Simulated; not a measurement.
# Te2AsBe, PBE with spin-orbit coupling: a self-consistent calculation at fixed positions

Program: an electronic-structure code (development build), plane waves with its own PAW datasets. The cell is a known structure type with other elements put in, at an estimated volume. It was generated, and needn't be a real material.

## Input

Lengths are in Å, energies in eV and positions fractional. Keys for the starting density, mixing and convergence are left out.

```yaml
crystal:
  lattice:
    - [4.014388, 0.0, 0.0]
    - [-2.007194, 3.476567, 0.0]
    - [-2.007194, 1.158856, 7.38183]
  atoms:
    - { symbol: Te, position: [0.26468, 0.73532, 0.79404] }
    - { symbol: Te, position: [0.73532, 0.26468, 0.20596] }
    - { symbol: As, position: [0.0, 0.0, 0.0] }
    - { symbol: Be, position: [0.5, 0.5, 0.5] }
kpoints:
  mp_grid: { grid: [5, 5, 3], shift: [0.0, 0.0, 0.0] }
magnetization:
  noncollinear: true
  spin_orbit: true
scf:
  occupations: { method: fermi_dirac }
hamiltonian:
  pseudopotentials: { kind: paw_fr }
  xc: pbe
basis:
  ecutwfc: 420
```

## Result

- Free energy: -18912.0129 eV per cell, -4728.0032 eV per atom (its zero depends on the PAW datasets)
- Energy extrapolated to zero smearing: -18911.9826 eV per cell
- Valence electrons: 49
- k-points at the start of the run: 24
- Spin: spinor wavefunctions, with every site's spin moment under 0.01 μB

Electrons near each atom are the smooth valence density's integral over a sphere (radii in Å: Te 1.40, As 1.40, Be 1.31). The spheres may overlap, only waves up to 11 Å⁻¹ are summed, and the values aren't ionic charges.

| Atom | Electrons |
|---|---|
| Te 1 | 14.09 |
| Te 2 | 14.09 |
| As 3 | 14.00 |
| Be 4 | 1.06 |

Long-wave Fourier components of the smooth valence density, as its integral over the cell times exp(-iG·r), in electrons:

| h k l | d, Å | Re | Im |
|---|---|---|---|
| 0 0 1 | 7.382 | 20.1 | 0.00 |
| 0 0 2 | 3.691 | -6.80 | 0.00 |
| 0 1 0 | 3.434 | 8.33 | 0.00 |
| 1 0 0 | 3.434 | 8.33 | 0.00 |
| 1 -1 -1 | 3.434 | 8.33 | 0.00 |
| 0 1 1 | 3.317 | -8.84 | 0.00 |
| 1 0 -1 | 3.317 | -8.84 | 0.00 |
| 1 -1 0 | 3.317 | -8.84 | 0.00 |
| 0 1 -1 | 2.944 | 27.4 | 0.00 |
| 1 0 1 | 2.944 | 27.4 | 0.00 |
| 1 -1 -2 | 2.944 | 27.4 | 0.00 |
| 0 1 2 | 2.735 | 1.49 | 0.00 |
| 1 0 -2 | 2.735 | 1.49 | 0.00 |
| 1 -1 1 | 2.735 | 1.49 | 0.00 |

This state isn't known to be the ground state.
